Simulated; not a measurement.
# Rb2Cd2Br6, PBE: a self-consistent calculation at fixed positions

Program: an electronic-structure code (development build), plane waves with its own PAW datasets. The cell is a known structure type with other elements put in, at an estimated volume. It was generated, and needn't be a real material.

## Input

Lengths are in Å, energies in eV and positions fractional. Keys for the starting density, mixing and convergence are left out.

```yaml
crystal:
  lattice:
    - [3.87485, 6.711436, 0.0]
    - [-3.87485, 6.711436, 0.0]
    - [0.0, 0.0, 6.760844]
  atoms:
    - { symbol: Rb, position: [0.3333, 0.3334, 0.6336] }
    - { symbol: Rb, position: [0.6666, 0.6667, 0.1336] }
    - { symbol: Cd, position: [0.0, 0.0, 0.3784] }
    - { symbol: Cd, position: [0.0, 0.0, 0.8784] }
    - { symbol: Br, position: [0.33195, 0.83402, 0.6321] }
    - { symbol: Br, position: [0.16598, 0.16597, 0.1321] }
    - { symbol: Br, position: [0.83403, 0.33195, 0.6321] }
    - { symbol: Br, position: [0.66805, 0.16598, 0.1321] }
    - { symbol: Br, position: [0.83402, 0.83403, 0.6321] }
    - { symbol: Br, position: [0.16597, 0.66805, 0.1321] }
kpoints:
  mp_grid: { grid: [3, 3, 3], shift: [0.0, 0.0, 0.5] }
magnetization:
  spin_polarized: false
scf:
  occupations: { method: fermi_dirac }
  lower_state_search: "off"
hamiltonian:
  pseudopotentials: { kind: paw }
  xc: pbe
basis:
  ecutwfc: 420
```

## Result

- Free energy: -39755.0546 eV per cell, -3975.5055 eV per atom (its zero depends on the PAW datasets)
- Energy extrapolated to zero smearing: -39755.0546 eV per cell
- Valence electrons: 100
- k-points at the start of the run: 10
- Spin: not polarised

Electrons near each atom are the smooth valence density's integral over a sphere (radii in Å: Rb 1.40, Cd 1.40, Br 1.40). The spheres may overlap, only waves up to 11 Å⁻¹ are summed, and the values aren't ionic charges.

| Atom | Electrons |
|---|---|
| Rb 1 | 7.42 |
| Rb 2 | 7.42 |
| Cd 3 | 18.58 |
| Cd 4 | 18.58 |
| Br 5 | 6.07 |
| Br 6 | 6.07 |
| Br 7 | 6.07 |
| Br 8 | 6.07 |
| Br 9 | 6.07 |
| Br 10 | 6.07 |

Long-wave Fourier components of the smooth valence density, as the integral over the cell of the density times exp(-iG·r), in electrons:

| h k l | d, Å | Re | Im |
|---|---|---|---|
| 0 1 0 | 6.711 | 35.1 | 0.00 |
| 1 0 0 | 6.711 | 35.1 | 0.00 |
| 1 1 0 | 6.711 | 35.1 | 0.00 |
| 0 1 1 | 4.763 | 1.72 | 1.43 |
| 0 1 -1 | 4.763 | -1.71 | 1.44 |
| 1 0 1 | 4.763 | 1.71 | 1.44 |
| 1 0 -1 | 4.763 | -1.72 | 1.43 |
| 1 1 1 | 4.763 | -1.72 | -1.43 |
| 1 1 -1 | 4.763 | 1.72 | -1.43 |
| 1 -1 0 | 3.875 | 33.2 | 0.01 |
| 1 2 0 | 3.875 | 33.2 | 0.00 |
| 2 1 0 | 3.875 | 33.2 | 0.00 |
| 0 0 2 | 3.380 | -1.69 | -1.81 |
| 0 2 0 | 3.356 | 13.6 | 0.00 |

This state isn't known to be the ground state.
